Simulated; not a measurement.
# COH4, PBE: a self-consistent calculation at fixed positions

Program: an electronic-structure code (development build), plane waves with its own PAW datasets. The system is an isolated atom, molecule or cluster in a periodic box.

## Input

Lengths are in Å, energies in eV and positions fractional. Keys for the starting density, mixing and convergence are left out.

```yaml
crystal:
  lattice:
    - [8.775228, 0.0, 0.0]
    - [0.0, 8.831848, 0.0]
    - [0.0, 0.0, 9.888955]
  atoms:
    - { symbol: C, position: [0.505806845, 0.494147206, 0.549653581] }
    - { symbol: O, position: [0.410749516, 0.517608362, 0.435753288] }
    - { symbol: H, position: [0.440590388, 0.446674914, 0.635510449] }
    - { symbol: H, position: [0.589250484, 0.408116262, 0.519749838] }
    - { symbol: H, position: [0.571455304, 0.591883738, 0.576942341] }
    - { symbol: H, position: [0.48059349, 0.51116507, 0.364489551] }
kpoints:
  mp_grid: { grid: [1, 1, 1], shift: [0.0, 0.0, 0.0] }
magnetization:
  spin_polarized: false
scf:
  occupations: { method: fermi_dirac }
  lower_state_search: "off"
hamiltonian:
  pseudopotentials: { kind: paw }
  xc: pbe
basis:
  ecutwfc: 420
```

## Result

- Free energy: -881.7463 eV per cell, -146.9577 eV per atom (its zero depends on the PAW datasets)
- Energy extrapolated to zero smearing: -881.7463 eV per cell
- Valence electrons: 14
- k-points at the start of the run: 1
- Spin: not polarised

Electrons near each atom are the smooth valence density's integral over a sphere (radii in Å: C 1.06, O 0.95, H 0.66). The spheres may overlap, only waves up to 11 Å⁻¹ are summed, and the values aren't ionic charges.

| Atom | Electrons |
|---|---|
| C 1 | 4.77 |
| O 2 | 5.99 |
| H 3 | 0.86 |
| H 4 | 0.89 |
| H 5 | 0.91 |
| H 6 | 1.15 |

Long-wave Fourier components of the smooth valence density, as its integral over the cell times exp(-iG·r), in electrons:

| h k l | d, Å | Re | Im |
|---|---|---|---|
| 0 0 1 | 9.889 | -12.1 | -0.57 |
| 0 1 0 | 8.832 | -12.9 | 0.29 |
| 1 0 0 | 8.775 | -12.0 | -2.68 |
| 0 1 1 | 6.587 | 11.5 | 0.40 |
| 0 1 -1 | 6.587 | 10.8 | -0.93 |
| 1 0 1 | 6.564 | 8.98 | 2.53 |
| 1 0 -1 | 6.564 | 11.8 | 1.96 |
| 1 1 0 | 6.225 | 11.4 | 2.42 |
| 1 -1 0 | 6.225 | 10.8 | 2.87 |
| 1 1 1 | 5.268 | -8.94 | -2.67 |
| 1 1 -1 | 5.268 | -10.9 | -1.38 |
| 1 -1 1 | 5.268 | -7.63 | -2.56 |
| 1 -1 -1 | 5.268 | -10.9 | -2.32 |
| 0 0 2 | 4.944 | 7.57 | 1.10 |

This state isn't known to be the ground state.
